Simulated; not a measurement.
# MoCs2F6, a composed functional: a self-consistent calculation at fixed positions

Program: an electronic-structure code (development build), plane waves with its own PAW datasets. The cell is a crystal's, with a point defect. It was generated, and needn't be a real material.

## Input

Lengths are in Å, energies in eV and positions fractional. Keys for the starting density, mixing and convergence are left out.

```yaml
crystal:
  lattice:
    - [-0.058012, 4.480904, 4.582626]
    - [4.677849, -0.013846, 4.538461]
    - [4.706206, 4.465095, -0.042203]
  atoms:
    - { symbol: Mo, position: [0.00704, 0.01958, 0.049111] }
    - { symbol: Cs, position: [0.252227, 0.287022, 0.249404] }
    - { symbol: Cs, position: [0.787253, 0.797638, 0.6623] }
    - { symbol: F, position: [0.783972, 0.212878, 0.243377] }
    - { symbol: F, position: [0.226016, 0.791966, 0.196278] }
    - { symbol: F, position: [0.222347, 0.786026, 0.801562] }
    - { symbol: F, position: [0.795147, 0.246322, 0.740771] }
    - { symbol: F, position: [0.308711, 0.214603, 0.735418] }
    - { symbol: F, position: [0.742503, 0.803852, 0.214222] }
kpoints:
  mp_grid: { grid: [4, 4, 4], shift: [0.0, 0.0, 0.0] }
magnetization:
  spin_polarized: false
scf:
  occupations: { method: gaussian, width: 0.1888 }
  lower_state_search: "off"
hamiltonian:
  pseudopotentials: { kind: paw }
  xc: { exchange: rpw86, correlation: vwn5 }
basis:
  ecutwfc: 420
```

## Result

- Free energy: -21576.0986 eV per cell, -2397.3443 eV per atom (its zero depends on the PAW datasets)
- Energy extrapolated to zero smearing: -21576.0044 eV per cell
- Valence electrons: 74
- k-points at the start of the run: 36
- Spin: not polarised

Electrons near each atom are the smooth valence density's integral over a sphere (radii in Å: Mo 1.40, Cs 1.40, F 0.96). The spheres may overlap, only waves up to 11 Å⁻¹ are summed, and the values aren't ionic charges.

| Atom | Electrons |
|---|---|
| Mo 1 | 13.20 |
| Cs 2 | 6.68 |
| Cs 3 | 6.70 |
| F 4 | 6.77 |
| F 5 | 6.86 |
| F 6 | 6.66 |
| F 7 | 6.63 |
| F 8 | 6.63 |
| F 9 | 6.63 |

Long-wave Fourier components of the smooth valence density, as its integral over the cell times exp(-iG·r), in electrons:

| h k l | d, Å | Re | Im |
|---|---|---|---|
| 1 0 0 | 5.345 | 14.8 | -0.40 |
| 0 0 1 | 5.321 | 12.1 | -3.63 |
| 0 1 0 | 5.280 | 19.6 | -1.91 |
| 1 1 1 | 5.259 | 16.8 | -5.17 |
| 0 1 1 | 4.720 | 12.4 | -0.52 |
| 1 1 0 | 4.581 | 12.9 | 2.59 |
| 1 0 1 | 4.480 | 12.4 | -8.69 |
| 1 0 -1 | 3.318 | 3.55 | -1.20 |
| 1 -1 0 | 3.260 | 4.14 | 0.23 |
| 1 2 1 | 3.257 | 3.32 | -5.45 |
| 1 1 2 | 3.239 | 2.83 | -2.60 |
| 2 1 1 | 3.204 | 3.59 | -4.57 |
| 0 1 -1 | 3.202 | 3.83 | 5.47 |
| 1 -1 -1 | 2.844 | -3.15 | 3.17 |

This state isn't known to be the ground state.
